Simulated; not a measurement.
# Bi2K2F12, r2SCAN: a self-consistent calculation at fixed positions

Program: an electronic-structure code (development build), plane waves with its own PAW datasets. The cell is strained, with displaced atoms. It was generated, and needn't be a real material.

## Input

Lengths are in Å, energies in eV and positions fractional. Keys for the starting density, mixing and convergence are left out.

```yaml
crystal:
  lattice:
    - [5.316432, 0.068097, 0.012048]
    - [0.068097, 5.457937, -0.056639]
    - [0.023117, -0.108681, 10.258492]
  atoms:
    - { symbol: Bi, position: [0.001786, 0.002418, 0.257807] }
    - { symbol: Bi, position: [0.005011, 0.006398, 0.750483] }
    - { symbol: K, position: [0.493181, 0.502409, 0.999289] }
    - { symbol: K, position: [0.497371, 0.50203, 0.498087] }
    - { symbol: F, position: [0.294073, 0.713557, 0.251355] }
    - { symbol: F, position: [0.706706, 0.709003, 0.748606] }
    - { symbol: F, position: [0.717955, 0.287977, 0.246125] }
    - { symbol: F, position: [0.297097, 0.290979, 0.744554] }
    - { symbol: F, position: [0.28334, 0.134253, 0.105866] }
    - { symbol: F, position: [0.130532, 0.721732, 0.894398] }
    - { symbol: F, position: [0.714686, 0.878758, 0.111247] }
    - { symbol: F, position: [0.875867, 0.276832, 0.889695] }
    - { symbol: F, position: [0.717074, 0.126986, 0.612418] }
    - { symbol: F, position: [0.865188, 0.712225, 0.388014] }
    - { symbol: F, position: [0.28503, 0.874137, 0.60926] }
    - { symbol: F, position: [0.125199, 0.27638, 0.392546] }
kpoints:
  mp_grid: { grid: [4, 4, 2], shift: [0.0, 0.0, 0.5] }
magnetization:
  spin_polarized: false
scf:
  occupations: { method: fermi_dirac }
  lower_state_search: "off"
hamiltonian:
  pseudopotentials: { kind: paw }
  xc: r2scan
basis:
  ecutwfc: 500
```

## Result

- Free energy: -37622.4962 eV per cell, -2351.4060 eV per atom (its zero depends on the PAW datasets)
- Energy extrapolated to zero smearing: -37622.4900 eV per cell
- Valence electrons: 132
- k-points at the start of the run: 16
- Spin: not polarised

Electrons near each atom are the smooth valence density's integral over a sphere (radii in Å: Bi 1.40, K 1.40, F 0.96). The spheres may overlap, only waves up to 11 Å⁻¹ are summed, and the values aren't ionic charges.

| Atom | Electrons |
|---|---|
| Bi 1 | 12.45 |
| Bi 2 | 12.44 |
| K 3 | 7.83 |
| K 4 | 7.83 |
| F 5 | 6.61 |
| F 6 | 6.58 |
| F 7 | 6.62 |
| F 8 | 6.61 |
| F 9 | 6.60 |
| F 10 | 6.61 |
| F 11 | 6.60 |
| F 12 | 6.63 |
| F 13 | 6.62 |
| F 14 | 6.62 |
| F 15 | 6.63 |
| F 16 | 6.64 |

Long-wave Fourier components of the smooth valence density, as its integral over the cell times exp(-iG·r), in electrons:

| h k l | d, Å | Re | Im |
|---|---|---|---|
| 0 0 1 | 10.257 | -0.56 | 0.00 |
| 0 1 0 | 5.456 | 15.6 | -0.89 |
| 1 0 0 | 5.315 | 14.2 | -0.64 |
| 0 0 2 | 5.128 | -24.1 | 0.51 |
| 0 1 -1 | 4.859 | -0.65 | -0.30 |
| 0 1 1 | 4.775 | 0.33 | 0.00 |
| 1 0 1 | 4.729 | 0.33 | -0.74 |
| 1 0 -1 | 4.710 | -0.90 | 0.23 |
| 1 1 0 | 3.856 | 25.9 | -1.62 |
| 0 1 -2 | 3.777 | -21.5 | 20.6 |
| 1 -1 0 | 3.760 | 25.4 | 1.39 |
| 1 0 2 | 3.700 | -21.6 | 21.0 |
| 0 1 2 | 3.698 | -22.9 | -19.6 |
| 1 0 -2 | 3.682 | -21.6 | -23.4 |

This state isn't known to be the ground state.
